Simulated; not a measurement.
# Sn2Ca6H4, PBE: a self-consistent calculation at fixed positions

Program: an electronic-structure code (development build), plane waves with its own PAW datasets. The cell is a known structure type with other elements put in, then strained and with its atoms displaced. It was generated, and needn't be a real material.

## Input

Lengths are in Å, energies in eV and positions fractional. Keys for the starting density, mixing and convergence are left out.

```yaml
crystal:
  lattice:
    - [4.196772, 5.556059, -0.053085]
    - [4.322826, -5.654276, -0.000905]
    - [0.031747, 0.023907, -5.221383]
  atoms:
    - { symbol: Sn, position: [0.71959, 0.272628, 0.694019] }
    - { symbol: Sn, position: [0.300343, 0.70805, 0.141975] }
    - { symbol: Ca, position: [0.102432, 0.844442, 0.748971] }
    - { symbol: Ca, position: [0.889451, 0.136734, 0.306867] }
    - { symbol: Ca, position: [0.622241, 0.820386, 0.71077] }
    - { symbol: Ca, position: [0.386051, 0.160516, 0.252447] }
    - { symbol: Ca, position: [0.786736, 0.556366, 0.283206] }
    - { symbol: Ca, position: [0.217415, 0.399122, 0.775756] }
    - { symbol: H, position: [0.0976, 0.115991, 0.022982] }
    - { symbol: H, position: [0.8588, 0.892924, 0.534515] }
    - { symbol: H, position: [0.875685, 0.84701, 0.97958] }
    - { symbol: H, position: [0.154408, 0.178459, 0.50263] }
kpoints:
  mp_grid: { grid: [3, 3, 4], shift: [0.5, 0.5, 0.5] }
magnetization:
  spin_polarized: false
scf:
  occupations: { method: fermi_dirac }
  lower_state_search: "off"
hamiltonian:
  pseudopotentials: { kind: paw }
  xc: pbe
basis:
  ecutwfc: 420
```

## Result

- Free energy: -23016.9206 eV per cell, -1918.0767 eV per atom (its zero depends on the PAW datasets)
- Energy extrapolated to zero smearing: -23016.9173 eV per cell
- Valence electrons: 92
- k-points at the start of the run: 18
- Spin: not polarised

Electrons near each atom are the smooth valence density's integral over a sphere (radii in Å: Sn 1.40, Ca 1.40, H 0.66). The spheres may overlap, only waves up to 11 Å⁻¹ are summed, and the values aren't ionic charges.

| Atom | Electrons |
|---|---|
| Sn 1 | 12.44 |
| Sn 2 | 12.39 |
| Ca 3 | 8.59 |
| Ca 4 | 8.69 |
| Ca 5 | 8.61 |
| Ca 6 | 8.49 |
| Ca 7 | 8.45 |
| Ca 8 | 8.51 |
| H 9 | 0.67 |
| H 10 | 0.74 |
| H 11 | 0.67 |
| H 12 | 0.71 |

Long-wave Fourier components of the smooth valence density, as its integral over the cell times exp(-iG·r), in electrons:

| h k l | d, Å | Re | Im |
|---|---|---|---|
| 0 1 0 | 6.857 | 1.19 | -1.43 |
| 1 0 0 | 6.708 | 0.98 | 1.10 |
| 1 -1 0 | 5.604 | -9.39 | 1.99 |
| 0 0 1 | 5.221 | -1.87 | 2.41 |
| 1 1 0 | 4.259 | 11.8 | -0.35 |
| 0 1 1 | 4.163 | -2.34 | 10.1 |
| 1 0 1 | 4.152 | -6.88 | -13.2 |
| 0 1 -1 | 4.145 | -3.82 | 9.11 |
| 1 0 -1 | 4.089 | 3.32 | -16.2 |
| 1 -1 1 | 3.838 | -7.25 | 3.15 |
| 1 -1 -1 | 3.802 | 2.81 | 2.30 |
| 1 -2 0 | 3.450 | 6.65 | -0.07 |
| 0 2 0 | 3.429 | -20.6 | -1.16 |
| 2 -1 0 | 3.393 | 8.27 | -2.78 |

This state isn't known to be the ground state.
